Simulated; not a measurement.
# Hf2Te4, PBE: a self-consistent calculation at fixed positions

Program: an electronic-structure code (development build), plane waves with its own PAW datasets. The cell is a known structure type with other elements put in, then strained and with its atoms displaced. It was generated, and needn't be a real material.

## Input

Lengths are in Å, energies in eV and positions fractional. Keys for the starting density, mixing and convergence are left out.

```yaml
crystal:
  lattice:
    - [1.826371, 3.169414, -0.044627]
    - [-1.784543, 3.145264, -0.052214]
    - [0.030109, -0.221866, 14.231275]
  atoms:
    - { symbol: Hf, position: [0.335225, 0.368628, 0.241212] }
    - { symbol: Hf, position: [0.653094, 0.694093, 0.753418] }
    - { symbol: Te, position: [0.282335, 0.429673, 0.631876] }
    - { symbol: Te, position: [0.719463, 0.607876, 0.115312] }
    - { symbol: Te, position: [0.323037, 0.382581, 0.884161] }
    - { symbol: Te, position: [0.665738, 0.617181, 0.383232] }
kpoints:
  mp_grid: { grid: [6, 6, 2], shift: [0.0, 0.5, 0.0] }
magnetization:
  spin_polarized: false
scf:
  occupations: { method: fermi_dirac }
  lower_state_search: "off"
hamiltonian:
  pseudopotentials: { kind: paw }
  xc: pbe
basis:
  ecutwfc: 420
```

## Result

- Free energy: -59365.2771 eV per cell, -9894.2129 eV per atom (its zero depends on the PAW datasets)
- Energy extrapolated to zero smearing: -59365.2311 eV per cell
- Valence electrons: 116
- k-points at the start of the run: 36
- Spin: not polarised

Electrons near each atom are the smooth valence density's integral over a sphere (radii in Å: Hf 1.40, Te 1.40). The spheres may overlap, only waves up to 11 Å⁻¹ are summed, and the values aren't ionic charges.

| Atom | Electrons |
|---|---|
| Hf 1 | 24.11 |
| Hf 2 | 24.23 |
| Te 3 | 14.36 |
| Te 4 | 14.31 |
| Te 5 | 14.27 |
| Te 6 | 14.17 |

Long-wave Fourier components of the smooth valence density, as its integral over the cell times exp(-iG·r), in electrons:

| h k l | d, Å | Re | Im |
|---|---|---|---|
| 0 0 1 | 14.226 | 3.15 | 1.13 |
| 0 0 2 | 7.113 | -43.9 | -1.60 |
| 0 0 3 | 4.742 | -1.96 | -2.81 |
| 0 0 4 | 3.557 | -4.22 | 6.49 |
| 1 1 0 | 3.156 | -27.1 | 3.21 |
| 1 0 0 | 3.152 | -32.6 | -1.04 |
| 0 1 0 | 3.116 | -49.2 | 5.60 |
| 1 1 -1 | 3.102 | -9.24 | 6.11 |
| 1 0 -1 | 3.085 | 4.78 | 1.22 |
| 1 0 1 | 3.070 | -5.51 | -0.62 |
| 1 1 1 | 3.061 | 3.55 | -2.43 |
| 0 1 -1 | 3.056 | 13.3 | -7.17 |
| 0 1 1 | 3.032 | -14.4 | 1.80 |
| 1 1 -2 | 2.918 | 10.4 | -6.09 |

This state isn't known to be the ground state.
